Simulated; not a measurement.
# Ba2WO6Fe, PBE: a self-consistent calculation at fixed positions

Program: an electronic-structure code (development build), plane waves with its own PAW datasets. The cell is strained, with displaced atoms. It was generated, and needn't be a real material.

## Input

Lengths are in Å, energies in eV and positions fractional. Keys for the starting density, mixing and convergence are left out.

```yaml
crystal:
  lattice:
    - [-0.000181, 3.972826, 4.038738]
    - [4.049863, -0.005319, 4.043876]
    - [4.144008, 4.072109, -0.099464]
  atoms:
    - { symbol: Ba, position: [0.241401, 0.284763, 0.255793] }
    - { symbol: Ba, position: [0.756481, 0.739215, 0.742418] }
    - { symbol: W, position: [0.977944, 0.031907, 0.989097] }
    - { symbol: O, position: [0.75864, 0.239477, 0.27895] }
    - { symbol: O, position: [0.22928, 0.803056, 0.206866] }
    - { symbol: O, position: [0.22203, 0.772502, 0.781631] }
    - { symbol: O, position: [0.751504, 0.228846, 0.777176] }
    - { symbol: O, position: [0.218059, 0.207697, 0.840952] }
    - { symbol: O, position: [0.732819, 0.777315, 0.228741] }
    - { symbol: Fe, position: [0.49795, 0.509618, 0.490474] }
kpoints:
  mp_grid: { grid: [4, 4, 4], shift: [0.0, 0.5, 0.5] }
magnetization:
  spin_polarized: true
scf:
  occupations: { method: fermi_dirac }
hamiltonian:
  pseudopotentials: { kind: paw }
  xc: pbe
basis:
  ecutwfc: 420
```

## Result

- Free energy: -30175.6173 eV per cell, -3017.5617 eV per atom (its zero depends on the PAW datasets)
- Energy extrapolated to zero smearing: -30175.5662 eV per cell
- Valence electrons: 86
- k-points at the start of the run: 32
- Spin: collinear
- Total spin moment of the cell: about 4.0 μB

Electrons near each atom are the smooth valence density's integral over a sphere (radii in Å: Ba 1.40, W 1.40, O 0.95, Fe 1.40). The spheres may overlap, only waves up to 11 Å⁻¹ are summed, and the values aren't ionic charges. The spin moments are the program's own, from other spheres that don't overlap.

| Atom | Electrons | Spin moment, μB |
|---|---|---|
| Ba 1 | 7.42 | 0.00 |
| Ba 2 | 7.41 | 0.00 |
| W 3 | 14.14 | -0.01 |
| O 4 | 5.71 | 0.10 |
| O 5 | 5.76 | 0.08 |
| O 6 | 5.73 | 0.04 |
| O 7 | 5.84 | 0.04 |
| O 8 | 5.87 | 0.03 |
| O 9 | 5.70 | 0.09 |
| Fe 10 | 15.37 | 3.28 |

Long-wave Fourier components of the smooth valence density, as its integral over the cell times exp(-iG·r), in electrons:

| h k l | d, Å | Re | Im |
|---|---|---|---|
| 0 0 1 | 4.813 | 2.31 | -1.01 |
| 0 1 0 | 4.668 | 0.68 | -1.11 |
| 1 1 1 | 4.660 | -2.05 | -0.19 |
| 1 0 0 | 4.658 | -0.40 | 1.42 |
| 0 1 1 | 4.095 | 22.2 | -0.42 |
| 1 1 0 | 4.089 | 22.5 | -2.64 |
| 1 0 1 | 4.023 | 21.6 | -0.35 |
| 1 0 -1 | 2.927 | 17.2 | -5.18 |
| 0 1 -1 | 2.905 | 17.7 | -3.11 |
| 1 1 2 | 2.903 | 15.3 | 1.70 |
| 1 2 1 | 2.862 | 15.0 | -1.90 |
| 1 -1 0 | 2.838 | 15.1 | 2.28 |
| 2 1 1 | 2.832 | 15.0 | -1.84 |
| 0 1 2 | 2.502 | 0.82 | -2.03 |

This state isn't known to be the ground state.
